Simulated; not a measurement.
# CuGeS4Li2, r2SCAN: a self-consistent calculation at fixed positions

Program: an electronic-structure code (development build), plane waves with its own PAW datasets. The cell is a known structure type with other elements put in, at an estimated volume. It was generated, and needn't be a real material.

## Input

Lengths are in Å, energies in eV and positions fractional. Keys for the starting density, mixing and convergence are left out.

```yaml
crystal:
  lattice:
    - [-3.17451158, 3.17451158, 3.77700847]
    - [3.17451158, -3.17451158, 3.77700847]
    - [3.17451158, 3.17451158, -3.77700847]
  atoms:
    - { symbol: Cu, position: [0.0, 0.0, 0.0], spin: 1.0 }
    - { symbol: Ge, position: [0.5, 0.5, 0.0] }
    - { symbol: S, position: [0.4654, 0.4654, 0.606] }
    - { symbol: S, position: [0.5346, 0.1406, 0.0] }
    - { symbol: S, position: [0.8594, 0.8594, 0.394] }
    - { symbol: S, position: [0.1406, 0.5346, 0.0] }
    - { symbol: Li, position: [0.75, 0.25, 0.5] }
    - { symbol: Li, position: [0.25, 0.75, 0.5] }
kpoints:
  mp_grid: { grid: [4, 4, 4], shift: [0.5, 0.5, 0.5] }
magnetization:
  spin_polarized: true
scf:
  occupations: { method: fermi_dirac }
hamiltonian:
  pseudopotentials: { kind: paw }
  xc: r2scan
basis:
  ecutwfc: 500
```

## Result

- Free energy: -14971.7330 eV per cell, -1871.4666 eV per atom (its zero depends on the PAW datasets)
- Energy extrapolated to zero smearing: -14971.6610 eV per cell
- Valence electrons: 63
- k-points at the start of the run: 32 (the crystal's symmetry wasn't imposed)
- Spin: collinear
- Total spin moment of the cell: about 0.6 μB

Electrons near each atom are the smooth valence density's integral over a sphere (radii in Å: Cu 1.40, Ge 1.40, S 1.32, Li 1.40). The spheres may overlap, only waves up to 11 Å⁻¹ are summed, and the values aren't ionic charges. The spin moments are the program's own, from other spheres that don't overlap.

| Atom | Electrons | Spin moment, μB |
|---|---|---|
| Cu 1 | 17.77 | 0.18 |
| Ge 2 | 13.70 | 0.00 |
| S 3 | 5.41 | 0.07 |
| S 4 | 5.41 | 0.07 |
| S 5 | 5.41 | 0.07 |
| S 6 | 5.41 | 0.07 |
| Li 7 | 2.99 | 0.00 |
| Li 8 | 2.99 | 0.00 |

Long-wave Fourier components of the smooth valence density, as its integral over the cell times exp(-iG·r), in electrons:

| h k l | d, Å | Re | Im |
|---|---|---|---|
| 0 1 0 | 4.860 | 2.10 | 0.00 |
| 0 1 -1 | 4.860 | 2.10 | 0.00 |
| 1 0 0 | 4.860 | 2.10 | 0.00 |
| 1 0 -1 | 4.860 | 2.10 | 0.00 |
| 0 0 1 | 4.489 | 25.2 | 0.00 |
| 1 -1 0 | 4.489 | 25.2 | 0.00 |
| 1 1 -1 | 3.777 | 15.7 | 0.00 |
| 1 -1 1 | 3.175 | 19.4 | 0.00 |
| 1 -1 -1 | 3.175 | 19.4 | 0.00 |
| 0 2 -1 | 2.890 | 26.9 | -7.92 |
| 1 1 0 | 2.890 | 26.9 | 7.92 |
| 1 1 -2 | 2.890 | 26.9 | 7.92 |
| 2 0 -1 | 2.890 | 26.9 | -7.92 |
| 0 1 1 | 2.658 | 5.93 | -4.26 |

This state isn't known to be the ground state.
